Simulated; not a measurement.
# Au2Pd4, a composed functional: a self-consistent calculation at fixed positions

Program: an electronic-structure code (development build), plane waves with its own PAW datasets. The cell is a known structure type with other elements put in, at an estimated volume. It was generated, and needn't be a real material.

## Input

Lengths are in Å, energies in eV and positions fractional. Keys for the starting density, mixing and convergence are left out.

```yaml
crystal:
  lattice:
    - [1.481096, 2.565331, 0.0]
    - [-1.481096, 2.565331, 0.0]
    - [0.0, 0.0, 11.754491]
  atoms:
    - { symbol: Au, position: [0.3333, 0.3334, 0.25] }
    - { symbol: Au, position: [0.6666, 0.6667, 0.75] }
    - { symbol: Pd, position: [0.3333, 0.3334, 0.625] }
    - { symbol: Pd, position: [0.6666, 0.6667, 0.125] }
    - { symbol: Pd, position: [0.3333, 0.3334, 0.875] }
    - { symbol: Pd, position: [0.6667, 0.6667, 0.375] }
kpoints:
  mp_grid: { grid: [5, 5, 1], shift: [0, 0, 0] }
magnetization:
  spin_polarized: false
scf:
  occupations: { method: cold, width: 0.2345 }
hamiltonian:
  pseudopotentials: { kind: paw }
  xc: { exchange: pbe, correlation: pbe, exx: { coeff: 0.427 } }
basis:
  ecutwfc: 420
```

## Result

The hybrid ran on the mesh above. Its free energy and density were then corrected to a 7×7×2 mesh, by adding the change that a PBE run showed between the two meshes.

- Free energy: -54189.5649 eV per cell, -9031.5941 eV per atom (its zero depends on the PAW datasets)
- Valence electrons: 110
- k-points at the start of the run: 13
- Spin: not polarised

Electrons near each atom are the smooth valence density's integral over a sphere (radii in Å: Au 1.40, Pd 1.40). The spheres may overlap, only waves up to 11 Å⁻¹ are summed, and the values aren't ionic charges.

| Atom | Electrons |
|---|---|
| Au 1 | 19.37 |
| Au 2 | 19.37 |
| Pd 3 | 18.12 |
| Pd 4 | 18.12 |
| Pd 5 | 18.12 |
| Pd 6 | 18.12 |

Long-wave Fourier components of the smooth valence density, as its integral over the cell times exp(-iG·r), in electrons:

| h k l | d, Å | Re | Im |
|---|---|---|---|
| 0 0 2 | 5.877 | -33.1 | 0.00 |
| 0 0 4 | 2.939 | -23.0 | 0.00 |
| 0 1 0 | 2.565 | -30.3 | 0.00 |
| 1 0 0 | 2.565 | -30.4 | 0.00 |
| 1 1 0 | 2.565 | -30.4 | 0.00 |
| 0 1 1 | 2.506 | 7.52 | 0.00 |
| 0 1 -1 | 2.506 | -7.52 | 0.00 |
| 1 0 1 | 2.506 | 7.52 | 0.00 |
| 1 0 -1 | 2.506 | -7.52 | 0.00 |
| 1 1 1 | 2.506 | -7.52 | 0.00 |
| 1 1 -1 | 2.506 | 7.52 | -0.01 |
| 0 1 2 | 2.351 | 9.07 | -0.02 |
| 0 1 -2 | 2.351 | 9.07 | -0.02 |
| 1 0 2 | 2.351 | 9.06 | 0.03 |

This state isn't known to be the ground state.
